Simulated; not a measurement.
# HSn, CAM-B3LYP: a self-consistent calculation at fixed positions

Program: an electronic-structure code (development build), plane waves with its own PAW datasets. The system is an isolated atom, molecule or cluster in a periodic box.

## Input

Lengths are in Å, energies in eV and positions fractional. Keys for the starting density, mixing and convergence are left out.

```yaml
crystal:
  lattice:
    - [9.123107, 0.0, 0.0]
    - [0.0, 9.123107, 0.0]
    - [0.0, 0.0, 9.123107]
  atoms:
    - { symbol: H, position: [0.5, 0.5, 0.416188158], spin: 0.5 }
    - { symbol: Sn, position: [0.5, 0.5, 0.583811842], spin: 0.5 }
kpoints:
  mp_grid: { grid: [1, 1, 1], shift: [0, 0, 0] }
magnetization:
  spin_polarized: true
scf:
  occupations: { method: fermi_dirac }
hamiltonian:
  pseudopotentials: { kind: paw }
  xc: cam_b3lyp
basis:
  ecutwfc: 420
```

## Result

- Free energy: -6058.2536 eV per cell, -3029.1268 eV per atom (its zero depends on the PAW datasets)
- Energy extrapolated to zero smearing: -6058.2536 eV per cell
- Valence electrons: 15
- Spin: collinear
- Total spin moment of the cell: about 1.0 μB

Electrons near each atom are the smooth valence density's integral over a sphere (radii in Å: H 0.66, Sn 1.40). The spheres may overlap, only waves up to 11 Å⁻¹ are summed, and the values aren't ionic charges. The spin moments are the program's own, from other spheres that don't overlap.

| Atom | Electrons | Spin moment, μB |
|---|---|---|
| H 1 | 0.78 | 0.00 |
| Sn 2 | 12.28 | 0.02 |

Long-wave Fourier components of the smooth valence density, as its integral over the cell times exp(-iG·r), in electrons:

| h k l | d, Å | Re | Im |
|---|---|---|---|
| 0 0 1 | 9.123 | -11.9 | 6.05 |
| 0 1 0 | 9.123 | -14.0 | 0.00 |
| 1 0 0 | 9.123 | -14.0 | 0.00 |
| 0 1 1 | 6.451 | 11.2 | -5.63 |
| 0 1 -1 | 6.451 | 11.2 | 5.63 |
| 1 0 1 | 6.451 | 11.2 | -5.63 |
| 1 0 -1 | 6.451 | 11.2 | 5.63 |
| 1 1 0 | 6.451 | 13.1 | 0.00 |
| 1 -1 0 | 6.451 | 13.1 | 0.00 |
| 1 1 1 | 5.267 | -10.5 | 5.27 |
| 1 1 -1 | 5.267 | -10.5 | -5.27 |
| 1 -1 1 | 5.267 | -10.5 | 5.27 |
| 1 -1 -1 | 5.267 | -10.5 | -5.27 |
| 0 0 2 | 4.562 | 5.43 | -8.41 |

This state isn't known to be the ground state.
